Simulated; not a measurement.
# Cr2Li2P2, PBE: a self-consistent calculation at fixed positions

Program: an electronic-structure code (development build), plane waves with its own PAW datasets. The cell is a known structure type with other elements put in, then strained and with its atoms displaced. It was generated, and needn't be a real material.

## Input

Lengths are in Å, energies in eV and positions fractional. Keys for the starting density, mixing and convergence are left out.

```yaml
crystal:
  lattice:
    - [3.805081, -0.017909, -0.013079]
    - [-0.017909, 3.76026, -0.007315]
    - [-0.021812, -0.012199, 6.333535]
  atoms:
    - { symbol: Cr, position: [0.021778, 0.921106, 0.973373] }
    - { symbol: Cr, position: [0.515912, 0.519612, 0.002542] }
    - { symbol: Li, position: [0.531671, 0.986602, 0.643177] }
    - { symbol: Li, position: [0.883594, 0.57222, 0.337863] }
    - { symbol: P, position: [0.587531, 0.078018, 0.239648] }
    - { symbol: P, position: [0.029205, 0.461372, 0.830708] }
kpoints:
  mp_grid: { grid: [5, 5, 3], shift: [0.0, 0.5, 0.0] }
magnetization:
  spin_polarized: false
scf:
  occupations: { method: fermi_dirac }
  lower_state_search: "off"
hamiltonian:
  pseudopotentials: { kind: paw }
  xc: pbe
basis:
  ecutwfc: 420
```

## Result

- Free energy: -8676.9414 eV per cell, -1446.1569 eV per atom (its zero depends on the PAW datasets)
- Energy extrapolated to zero smearing: -8676.8557 eV per cell
- Valence electrons: 44
- k-points at the start of the run: 38
- Spin: not polarised

Electrons near each atom are the smooth valence density's integral over a sphere (radii in Å: Cr 1.40, Li 1.40, P 1.39). The spheres may overlap, only waves up to 11 Å⁻¹ are summed, and the values aren't ionic charges.

| Atom | Electrons |
|---|---|
| Cr 1 | 14.21 |
| Cr 2 | 14.06 |
| Li 3 | 2.68 |
| Li 4 | 3.04 |
| P 5 | 4.72 |
| P 6 | 5.61 |

Long-wave Fourier components of the smooth valence density, as its integral over the cell times exp(-iG·r), in electrons:

| h k l | d, Å | Re | Im |
|---|---|---|---|
| 0 0 1 | 6.333 | 24.4 | 1.20 |
| 1 0 0 | 3.805 | -0.19 | 2.41 |
| 0 1 0 | 3.760 | -1.21 | 5.66 |
| 1 0 -1 | 3.272 | -1.34 | -4.15 |
| 1 0 1 | 3.252 | 3.76 | 1.33 |
| 0 1 -1 | 3.239 | -1.75 | 4.07 |
| 0 1 1 | 3.228 | -3.21 | 6.09 |
| 0 0 2 | 3.167 | 14.5 | 4.30 |
| 1 -1 0 | 2.687 | 10.7 | -5.45 |
| 1 1 0 | 2.662 | 11.1 | 2.02 |
| 1 -1 -1 | 2.476 | 16.5 | -4.26 |
| 1 -1 1 | 2.472 | 14.1 | -3.45 |
| 1 1 -1 | 2.461 | 16.8 | 0.41 |
| 1 1 1 | 2.447 | 16.3 | 2.00 |

This state isn't known to be the ground state.
